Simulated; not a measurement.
# V2P2Na2O10, a composed functional +U: a self-consistent calculation at fixed positions

Program: an electronic-structure code (development build), plane waves with its own PAW datasets. The cell is a slab in vacuum. It was generated, and needn't be a real material.

## Input

Lengths are in Å, energies in eV and positions fractional. Keys for the starting density, mixing and convergence are left out.

```yaml
crystal:
  lattice:
    - [8.310726, 0.0, 0.0]
    - [-4.7e-05, 7.195628, 0.0]
    - [0.0, 0.0, 21.51045398]
  atoms:
    - { symbol: V, position: [0.245723, 0.168208, 0.45572235] }
    - { symbol: V, position: [0.765362, 0.355982, 0.6048433] }
    - { symbol: P, position: [0.436331, 0.520737, 0.52695008] }
    - { symbol: P, position: [0.941224, 0.030765, 0.53078722] }
    - { symbol: Na, position: [0.414635, 0.772902, 0.40866197] }
    - { symbol: Na, position: [0.92366, 0.33442, 0.3951567] }
    - { symbol: O, position: [0.172878, 0.006957, 0.53080057] }
    - { symbol: O, position: [0.676121, 0.518055, 0.53334704] }
    - { symbol: O, position: [0.039306, 0.284568, 0.4605935] }
    - { symbol: O, position: [0.537541, 0.249805, 0.60470014] }
    - { symbol: O, position: [0.327632, 0.342825, 0.52460982] }
    - { symbol: O, position: [0.835669, 0.180269, 0.54426875] }
    - { symbol: O, position: [0.469883, 0.023703, 0.47535086] }
    - { symbol: O, position: [0.975974, 0.498832, 0.59181054] }
    - { symbol: O, position: [0.172976, 0.959938, 0.41253545] }
    - { symbol: O, position: [0.682782, 0.130251, 0.39731894] }
kpoints:
  mp_grid: { grid: [2, 3, 1], shift: [0.5, 0.5, 0.0] }
magnetization:
  spin_polarized: false
scf:
  occupations: { method: fermi_dirac }
  lower_state_search: "off"
hamiltonian:
  pseudopotentials: { kind: paw }
  xc: { exchange: rpbe, correlation: lyp }
  hubbard:
    projectors: all-electron-ortho-atomic
    sites: [{ species: V, l: d, u_eff: 1.26 }]
efield:
  axis: 3
  dipole_correction: true
  amplitude: 0.072
basis:
  ecutwfc: 420
```

## Result

- Free energy: -16017.5490 eV per cell, -1001.0968 eV per atom (its zero depends on the PAW datasets)
- Energy extrapolated to zero smearing: -16017.3571 eV per cell
- Valence electrons: 114
- k-points at the start of the run: 3
- Spin: not polarised

Electrons near each atom are the smooth valence density's integral over a sphere (radii in Å: V 1.40, P 1.39, Na 1.40, O 0.95). The spheres may overlap, only waves up to 11 Å⁻¹ are summed, and the values aren't ionic charges.

| Atom | Electrons |
|---|---|
| V 1 | 12.48 |
| V 2 | 12.12 |
| P 3 | 5.18 |
| P 4 | 6.07 |
| Na 5 | 8.19 |
| Na 6 | 8.93 |
| O 7 | 5.47 |
| O 8 | 5.45 |
| O 9 | 5.60 |
| O 10 | 5.35 |
| O 11 | 5.75 |
| O 12 | 5.98 |
| O 13 | 5.31 |
| O 14 | 5.33 |
| O 15 | 5.48 |
| O 16 | 5.22 |

Eigenvalues of the Hubbard occupation matrices (for one spin):

- V 1 3d: 0.26 0.28 0.30 0.38 0.39
- V 2 3d: 0.19 0.28 0.37 0.38 0.41

Long-wave Fourier components of the smooth valence density, as its integral over the cell times exp(-iG·r), in electrons:

| h k l | d, Å | Re | Im |
|---|---|---|---|
| 0 0 1 | 21.511 | -101 | -1.34 |
| 0 0 2 | 10.755 | 68.4 | 2.42 |
| 1 0 0 | 8.311 | 2.47 | -0.91 |
| 1 0 1 | 7.752 | -14.0 | 3.32 |
| 1 0 -1 | 7.752 | 9.99 | 4.20 |
| 0 1 0 | 7.196 | 3.62 | -43.1 |
| 0 0 3 | 7.170 | -28.0 | -2.85 |
| 0 1 1 | 6.824 | 0.48 | 24.9 |
| 0 1 -1 | 6.824 | -9.67 | 51.1 |
| 1 0 2 | 6.576 | 21.2 | -10.4 |
| 1 0 -2 | 6.576 | -19.8 | -10.9 |
| 0 1 2 | 5.981 | -0.75 | -3.40 |
| 0 1 -2 | 5.981 | 14.6 | -46.7 |
| 1 -1 0 | 5.440 | -13.4 | -7.87 |

This state isn't known to be the ground state.
